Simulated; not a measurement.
# Cs2F6Co, r2SCAN +U: a self-consistent calculation at fixed positions

Program: an electronic-structure code (development build), plane waves with its own PAW datasets. The cell matches entry 1532033 of the Crystallography Open Database, at 1.019 times its volume per atom.

## Input

Lengths are in Å, energies in eV and positions fractional. Keys for the starting density, mixing and convergence are left out.

```yaml
crystal:
  lattice:
    - [0.0, 4.48445099, 4.48445099]
    - [4.48445099, 0.0, 4.48445099]
    - [4.48445099, 4.48445099, 0.0]
  atoms:
    - { symbol: Cs, position: [0.25, 0.25, 0.25] }
    - { symbol: Cs, position: [0.75, 0.75, 0.75] }
    - { symbol: F, position: [0.805, 0.195, 0.195] }
    - { symbol: F, position: [0.195, 0.805, 0.195] }
    - { symbol: F, position: [0.195, 0.805, 0.805] }
    - { symbol: F, position: [0.805, 0.195, 0.805] }
    - { symbol: F, position: [0.195, 0.195, 0.805] }
    - { symbol: F, position: [0.805, 0.805, 0.195] }
    - { symbol: Co, position: [0.0, 0.0, 0.0] }
kpoints:
  mp_grid: { grid: [4, 4, 4], shift: [0.0, 0.0, 0.0] }
magnetization:
  spin_polarized: false
scf:
  occupations: { method: fermi_dirac }
  lower_state_search: "off"
hamiltonian:
  pseudopotentials: { kind: paw }
  xc: r2scan
  hubbard:
    projectors: all-electron-ortho-atomic
    sites: [{ species: Co, l: d, u: 6.26, j: 0.84 }]
basis:
  ecutwfc: 500
```

## Result

- Free energy: -21363.4931 eV per cell, -2373.7215 eV per atom (its zero depends on the PAW datasets)
- Energy extrapolated to zero smearing: -21363.3581 eV per cell
- Valence electrons: 77
- k-points at the start of the run: 8
- Spin: not polarised

Electrons near each atom are the smooth valence density's integral over a sphere (radii in Å: Cs 1.40, F 0.96, Co 1.39). The spheres may overlap, only waves up to 11 Å⁻¹ are summed, and the values aren't ionic charges.

| Atom | Electrons |
|---|---|
| Cs 1 | 6.64 |
| Cs 2 | 6.64 |
| F 3 | 6.74 |
| F 4 | 6.74 |
| F 5 | 6.74 |
| F 6 | 6.74 |
| F 7 | 6.74 |
| F 8 | 6.74 |
| Co 9 | 19.63 |

Eigenvalues of the Hubbard occupation matrices (for one spin):

- Co 9 3d: 0.33 0.33 0.94 0.94 0.94

Long-wave Fourier components of the smooth valence density, as its integral over the cell times exp(-iG·r), in electrons:

| h k l | d, Å | Re | Im |
|---|---|---|---|
| 0 0 1 | 5.178 | 28.1 | 0.00 |
| 0 1 0 | 5.178 | 28.1 | 0.00 |
| 1 0 0 | 5.178 | 28.1 | 0.00 |
| 1 1 1 | 5.178 | 28.1 | 0.00 |
| 0 1 1 | 4.484 | 19.3 | 0.00 |
| 1 0 1 | 4.484 | 19.3 | 0.00 |
| 1 1 0 | 4.484 | 19.3 | 0.00 |
| 0 1 -1 | 3.171 | 13.1 | 0.00 |
| 1 0 -1 | 3.171 | 13.1 | 0.00 |
| 1 1 2 | 3.171 | 13.1 | 0.00 |
| 1 -1 0 | 3.171 | 13.1 | 0.00 |
| 1 2 1 | 3.171 | 13.1 | 0.00 |
| 2 1 1 | 3.171 | 13.1 | 0.00 |
| 0 1 2 | 2.704 | 9.69 | 0.00 |

This state isn't known to be the ground state.
